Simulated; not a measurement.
# LaAg, PBE: a self-consistent calculation at fixed positions

Program: an electronic-structure code (development build), plane waves with its own PAW datasets. The cell is strained, with displaced atoms. It was generated, and needn't be a real material.

## Input

Lengths are in Å, energies in eV and positions fractional. Keys for the starting density, mixing and convergence are left out.

```yaml
crystal:
  lattice:
    - [3.980058, 0.002496, -0.036164]
    - [0.002496, 3.739807, 0.087229]
    - [-0.036164, 0.087229, 3.617344]
  atoms:
    - { symbol: La, position: [0.479074, 0.504875, 0.542682] }
    - { symbol: Ag, position: [0.979893, 0.013727, 0.029954] }
kpoints:
  mp_grid: { grid: [5, 5, 5], shift: [0.5, 0.5, 0.5] }
magnetization:
  spin_polarized: false
scf:
  occupations: { method: fermi_dirac }
  lower_state_search: "off"
hamiltonian:
  pseudopotentials: { kind: paw }
  xc: pbe
basis:
  ecutwfc: 420
```

## Result

- Free energy: -13841.1774 eV per cell, -6920.5887 eV per atom (its zero depends on the PAW datasets)
- Energy extrapolated to zero smearing: -13841.1426 eV per cell
- Valence electrons: 30
- k-points at the start of the run: 63
- Spin: not polarised

Electrons near each atom are the smooth valence density's integral over a sphere (radii in Å: La 1.40, Ag 1.40). The spheres may overlap, only waves up to 11 Å⁻¹ are summed, and the values aren't ionic charges.

| Atom | Electrons |
|---|---|
| La 1 | 8.21 |
| Ag 2 | 18.10 |

Long-wave Fourier components of the smooth valence density, as its integral over the cell times exp(-iG·r), in electrons:

| h k l | d, Å | Re | Im |
|---|---|---|---|
| 1 0 0 | 3.979 | 8.96 | 1.11 |
| 0 1 0 | 3.737 | 8.99 | -1.08 |
| 0 0 1 | 3.614 | 8.96 | -1.28 |
| 1 1 0 | 2.727 | 15.0 | 0.80 |
| 1 -1 0 | 2.721 | 14.7 | 3.00 |
| 1 0 -1 | 2.701 | 14.0 | 4.85 |
| 0 1 1 | 2.662 | 14.0 | -4.03 |
| 1 0 1 | 2.650 | 14.5 | -1.13 |
| 0 1 -1 | 2.538 | 13.7 | 1.78 |
| 1 -1 -1 | 2.225 | 6.80 | 2.81 |
| 1 1 1 | 2.200 | 7.22 | -1.04 |
| 1 1 -1 | 2.155 | 7.08 | 1.37 |
| 1 -1 1 | 2.126 | 7.13 | 0.41 |
| 2 0 0 | 1.990 | 9.32 | 2.42 |

This state isn't known to be the ground state.
